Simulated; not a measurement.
# Pd5I2Al, r2SCAN with spin-orbit coupling: a self-consistent calculation at fixed positions

Program: an electronic-structure code (development build), plane waves with its own PAW datasets. The cell is strained, with displaced atoms. It was generated, and needn't be a real material.

## Input

Lengths are in Å, energies in eV and positions fractional. Keys for the starting density, mixing and convergence are left out.

```yaml
crystal:
  lattice:
    - [-0.038937, 4.123427, -0.095631]
    - [4.165601, -0.038937, -0.010331]
    - [2.088265, 2.273052, -9.633864]
  atoms:
    - { symbol: Pd, position: [0.031926, 0.014162, 0.004966], spin: 1, spin_axis: [0.20643, 0.22469, -0.95231] }
    - { symbol: I, position: [0.195562, 0.220128, 0.643615] }
    - { symbol: I, position: [0.785483, 0.846626, 0.373317] }
    - { symbol: Pd, position: [0.579527, 0.136444, 0.813901], spin: 1, spin_axis: [0.20643, 0.22469, -0.95231] }
    - { symbol: Pd, position: [0.06605, 0.547476, 0.8271], spin: 1, spin_axis: [0.20643, 0.22469, -0.95231] }
    - { symbol: Pd, position: [0.391121, 0.889601, 0.207556], spin: 1, spin_axis: [0.20643, 0.22469, -0.95231] }
    - { symbol: Pd, position: [0.920976, 0.388387, 0.173651], spin: 1, spin_axis: [0.20643, 0.22469, -0.95231] }
    - { symbol: Al, position: [0.51058, 0.484723, 0.022995] }
kpoints:
  mp_grid: { grid: [5, 5, 2], shift: [0.5, 0.0, 0.0] }
magnetization:
  noncollinear: true
  spin_orbit: true
scf:
  occupations: { method: fermi_dirac, width: 0.0445 }
hamiltonian:
  pseudopotentials: { kind: paw_fr }
  xc: r2scan
basis:
  ecutwfc: 500
```

## Result

- Free energy: -50466.9046 eV per cell, -6308.3631 eV per atom (its zero depends on the PAW datasets)
- Energy extrapolated to zero smearing: -50466.8982 eV per cell
- Valence electrons: 127
- k-points at the start of the run: 50
- Spin: spinor wavefunctions, with every site's spin moment under 0.01 μB

Electrons near each atom are the smooth valence density's integral over a sphere (radii in Å: Pd 1.40, I 1.40, Al 1.40). The spheres may overlap, only waves up to 11 Å⁻¹ are summed, and the values aren't ionic charges.

| Atom | Electrons |
|---|---|
| Pd 1 | 17.47 |
| I 2 | 15.21 |
| I 3 | 15.18 |
| Pd 4 | 17.42 |
| Pd 5 | 17.48 |
| Pd 6 | 17.40 |
| Pd 7 | 17.47 |
| Al 8 | 2.13 |

Long-wave Fourier components of the smooth valence density, as its integral over the cell times exp(-iG·r), in electrons:

| h k l | d, Å | Re | Im |
|---|---|---|---|
| 0 0 1 | 9.573 | 25.8 | -0.57 |
| 0 0 2 | 4.786 | -27.4 | 2.24 |
| 0 1 1 | 4.075 | 25.2 | -12.9 |
| 1 0 1 | 4.067 | 26.1 | -2.60 |
| 0 1 0 | 4.065 | 18.0 | -9.98 |
| 1 0 0 | 3.989 | 21.3 | -3.39 |
| 1 0 2 | 3.538 | -6.62 | -2.53 |
| 0 1 2 | 3.497 | -9.19 | 6.20 |
| 0 1 -1 | 3.479 | -19.6 | 2.63 |
| 1 0 -1 | 3.389 | -0.98 | -3.41 |
| 0 0 3 | 3.191 | -14.4 | 0.04 |
| 1 -1 0 | 2.957 | -14.2 | 3.65 |
| 1 1 1 | 2.901 | -14.3 | -11.6 |
| 1 0 3 | 2.873 | 26.5 | -7.77 |

This state isn't known to be the ground state.
